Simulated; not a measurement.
# Gd2Pb6, PBE: a self-consistent calculation at fixed positions

Program: an electronic-structure code (development build), plane waves with its own PAW datasets. The cell matches entry 1523856 of the Crystallography Open Database, at 1.018 times its volume per atom.

## Input

Lengths are in Å, energies in eV and positions fractional. Keys for the starting density, mixing and convergence are left out.

```yaml
crystal:
  lattice:
    - [4.85657093, 4.85657093, 0.0]
    - [4.85657093, -4.85657093, 0.0]
    - [0.0, 0.0, 4.85657093]
  atoms:
    - { symbol: Gd, position: [0.0, 0.0, 0.0], spin: 7.0 }
    - { symbol: Gd, position: [0.5, 0.5, 0.0], spin: -7.0 }
    - { symbol: Pb, position: [0.25, 0.75, 0.5] }
    - { symbol: Pb, position: [0.75, 0.25, 0.5] }
    - { symbol: Pb, position: [0.25, 0.25, 0.5] }
    - { symbol: Pb, position: [0.75, 0.75, 0.5] }
    - { symbol: Pb, position: [0.0, 0.5, 0.0] }
    - { symbol: Pb, position: [0.5, 0.0, 0.0] }
kpoints:
  mp_grid: { grid: [3, 3, 4], shift: [0.0, 0.0, 0.5] }
magnetization:
  spin_polarized: true
scf:
  occupations: { method: methfessel_paxton, width: 0.2732 }
hamiltonian:
  pseudopotentials: { kind: paw }
  xc: pbe
basis:
  ecutwfc: 420
```

## Result

- Free energy: -90105.7041 eV per cell, -11263.2130 eV per atom (its zero depends on the PAW datasets)
- Energy extrapolated to zero smearing: -90105.7299 eV per cell
- Valence electrons: 120
- k-points at the start of the run: 6
- Spin: collinear
- Total spin moment of the cell: about 0.0 μB

Electrons near each atom are the smooth valence density's integral over a sphere (radii in Å: Gd 1.40, Pb 1.40). The spheres may overlap, only waves up to 11 Å⁻¹ are summed, and the values aren't ionic charges. The spin moments are the program's own, from other spheres that don't overlap.

| Atom | Electrons | Spin moment, μB |
|---|---|---|
| Gd 1 | 15.68 | 6.94 |
| Gd 2 | 15.68 | -6.94 |
| Pb 3 | 12.06 | 0.00 |
| Pb 4 | 12.06 | 0.00 |
| Pb 5 | 12.06 | 0.00 |
| Pb 6 | 12.06 | 0.00 |
| Pb 7 | 12.06 | 0.00 |
| Pb 8 | 12.06 | 0.00 |

Long-wave Fourier components of the smooth valence density, as its integral over the cell times exp(-iG·r), in electrons:

| h k l | d, Å | Re | Im |
|---|---|---|---|
| 0 0 1 | 4.857 | 6.72 | 0.00 |
| 1 1 0 | 4.857 | 6.71 | 0.00 |
| 1 -1 0 | 4.857 | 6.71 | 0.00 |
| 0 2 0 | 3.434 | 5.93 | 0.00 |
| 1 1 1 | 3.434 | 5.94 | 0.00 |
| 1 1 -1 | 3.434 | 5.94 | 0.00 |
| 1 -1 1 | 3.434 | 5.94 | 0.00 |
| 1 -1 -1 | 3.434 | 5.94 | 0.00 |
| 2 0 0 | 3.434 | 5.93 | 0.00 |
| 0 2 1 | 2.804 | 61.1 | 0.00 |
| 0 2 -1 | 2.804 | 61.1 | 0.00 |
| 2 0 1 | 2.804 | 61.1 | 0.00 |
| 2 0 -1 | 2.804 | 61.1 | 0.00 |
| 0 0 2 | 2.428 | 51.5 | 0.00 |

This state isn't known to be the ground state.
